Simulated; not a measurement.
# Ag2AsRbO4, PBE: a self-consistent calculation at fixed positions

Program: an electronic-structure code (development build), plane waves with its own PAW datasets. The cell is disordered. It was generated, and needn't be a real material.

## Input

Lengths are in Å, energies in eV and positions fractional. Keys for the starting density, mixing and convergence are left out.

```yaml
crystal:
  lattice:
    - [4.571397, -0.173678, -0.132441]
    - [0.634375, 4.568374, 0.474697]
    - [0.423555, 0.514447, 6.449491]
  atoms:
    - { symbol: Ag, position: [0.522818, 0.846033, 0.110695] }
    - { symbol: Ag, position: [0.194105, 0.364551, 0.131968] }
    - { symbol: As, position: [0.276065, 0.054503, 0.676146] }
    - { symbol: Rb, position: [0.825314, 0.583306, 0.701471] }
    - { symbol: O, position: [0.418192, 0.444449, 0.427273] }
    - { symbol: O, position: [0.784754, 0.469021, 0.312226] }
    - { symbol: O, position: [0.695329, 0.068134, 0.796022] }
    - { symbol: O, position: [0.683212, 0.123425, 0.451179] }
kpoints:
  mp_grid: { grid: [4, 4, 3], shift: [0.0, 0.0, 0.5] }
magnetization:
  spin_polarized: false
scf:
  occupations: { method: methfessel_paxton, width: 0.037 }
  lower_state_search: "off"
hamiltonian:
  pseudopotentials: { kind: paw }
  xc: pbe
basis:
  ecutwfc: 420
```

## Result

- Free energy: -25560.2760 eV per cell, -3195.0345 eV per atom (its zero depends on the PAW datasets)
- Energy extrapolated to zero smearing: -25560.2760 eV per cell
- Valence electrons: 86
- k-points at the start of the run: 26
- Spin: not polarised

Electrons near each atom are the smooth valence density's integral over a sphere (radii in Å: Ag 1.40, As 1.40, Rb 1.40, O 0.95). The spheres may overlap, only waves up to 11 Å⁻¹ are summed, and the values aren't ionic charges.

| Atom | Electrons |
|---|---|
| Ag 1 | 17.95 |
| Ag 2 | 17.95 |
| As 3 | 13.67 |
| Rb 4 | 7.63 |
| O 5 | 5.39 |
| O 6 | 5.42 |
| O 7 | 5.51 |
| O 8 | 5.35 |

Long-wave Fourier components of the smooth valence density, as its integral over the cell times exp(-iG·r), in electrons:

| h k l | d, Å | Re | Im |
|---|---|---|---|
| 0 0 1 | 6.366 | 5.64 | -8.53 |
| 1 0 0 | 4.555 | -16.5 | -6.66 |
| 0 1 0 | 4.534 | 3.19 | -8.50 |
| 0 1 1 | 4.069 | 0.23 | 24.3 |
| 1 0 1 | 3.732 | -5.87 | -0.57 |
| 1 0 -1 | 3.677 | 0.37 | -12.5 |
| 0 1 -1 | 3.405 | 0.49 | -9.21 |
| 1 1 0 | 3.372 | -26.2 | -9.05 |
| 1 1 1 | 3.184 | -13.7 | 2.00 |
| 0 0 2 | 3.183 | -9.24 | -25.0 |
| 1 -1 0 | 3.075 | -2.24 | 10.2 |
| 1 -1 -1 | 2.904 | -22.9 | 22.5 |
| 0 1 2 | 2.869 | 2.56 | -4.34 |
| 1 1 -1 | 2.810 | -16.1 | -8.46 |

This state isn't known to be the ground state.
